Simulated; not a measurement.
# Fe2Ni4S7Se, PBE: a self-consistent calculation at fixed positions

Program: an electronic-structure code (development build), plane waves with its own PAW datasets. The cell is a crystal's, with a point defect. It was generated, and needn't be a real material.

## Input

Lengths are in Å, energies in eV and positions fractional. Keys for the starting density, mixing and convergence are left out.

```yaml
crystal:
  lattice:
    - [0.041313, 4.825902, 4.767628]
    - [4.925942, 0.088405, 4.720537]
    - [4.901155, 4.754024, 0.113192]
  atoms:
    - { symbol: Fe, position: [0.146708, 0.126614, 0.118484] }
    - { symbol: Fe, position: [0.874728, 0.86094, 0.892205] }
    - { symbol: Ni, position: [0.487084, 0.509343, 0.494105] }
    - { symbol: Ni, position: [0.982815, 0.494613, 0.515558] }
    - { symbol: Ni, position: [0.502245, 0.500152, 0.977342] }
    - { symbol: Ni, position: [0.490144, 0.999418, 0.50537] }
    - { symbol: S, position: [0.262743, 0.254496, 0.256097] }
    - { symbol: Se, position: [0.269145, 0.727418, 0.748076] }
    - { symbol: S, position: [0.272622, 0.259546, 0.714485] }
    - { symbol: S, position: [0.737158, 0.269512, 0.735702] }
    - { symbol: S, position: [0.723357, 0.250857, 0.261031] }
    - { symbol: S, position: [0.73187, 0.743625, 0.742816] }
    - { symbol: S, position: [0.245602, 0.740636, 0.255115] }
    - { symbol: S, position: [0.727875, 0.781846, 0.268268] }
kpoints:
  mp_grid: { grid: [3, 4, 4], shift: [0.5, 0.5, 0.5] }
magnetization:
  spin_polarized: false
scf:
  occupations: { method: fermi_dirac }
  lower_state_search: "off"
hamiltonian:
  pseudopotentials: { kind: paw }
  xc: pbe
basis:
  ecutwfc: 420
```

## Result

- Free energy: -44107.3084 eV per cell, -3150.5220 eV per atom (its zero depends on the PAW datasets)
- Energy extrapolated to zero smearing: -44107.1632 eV per cell
- Valence electrons: 162
- k-points at the start of the run: 24
- Spin: not polarised

Electrons near each atom are the smooth valence density's integral over a sphere (radii in Å: Fe 1.40, Ni 1.38, S 1.32, Se 1.40). The spheres may overlap, only waves up to 11 Å⁻¹ are summed, and the values aren't ionic charges.

| Atom | Electrons |
|---|---|
| Fe 1 | 16.10 |
| Fe 2 | 16.16 |
| Ni 3 | 18.03 |
| Ni 4 | 17.87 |
| Ni 5 | 18.12 |
| Ni 6 | 18.22 |
| S 7 | 5.48 |
| Se 8 | 15.43 |
| S 9 | 5.50 |
| S 10 | 5.46 |
| S 11 | 5.33 |
| S 12 | 5.45 |
| S 13 | 5.43 |
| S 14 | 5.52 |

Long-wave Fourier components of the smooth valence density, as its integral over the cell times exp(-iG·r), in electrons:

| h k l | d, Å | Re | Im |
|---|---|---|---|
| 1 1 1 | 5.606 | 14.1 | 13.0 |
| 1 0 0 | 5.543 | -18.9 | -10.9 |
| 0 1 0 | 5.466 | -16.0 | 10.4 |
| 0 0 1 | 5.428 | -14.1 | 12.4 |
| 0 1 1 | 4.893 | -8.42 | -5.63 |
| 1 0 1 | 4.744 | 9.33 | -1.34 |
| 1 1 0 | 4.685 | 6.20 | -1.01 |
| 1 1 2 | 3.411 | -33.7 | 7.33 |
| 1 2 1 | 3.407 | -32.4 | -2.58 |
| 1 -1 0 | 3.401 | 15.9 | 0.10 |
| 2 1 1 | 3.391 | -15.8 | 4.26 |
| 1 0 -1 | 3.361 | 16.2 | 1.88 |
| 0 1 -1 | 3.278 | 32.2 | 6.88 |
| 1 2 2 | 2.954 | -39.7 | -11.8 |

This state isn't known to be the ground state.
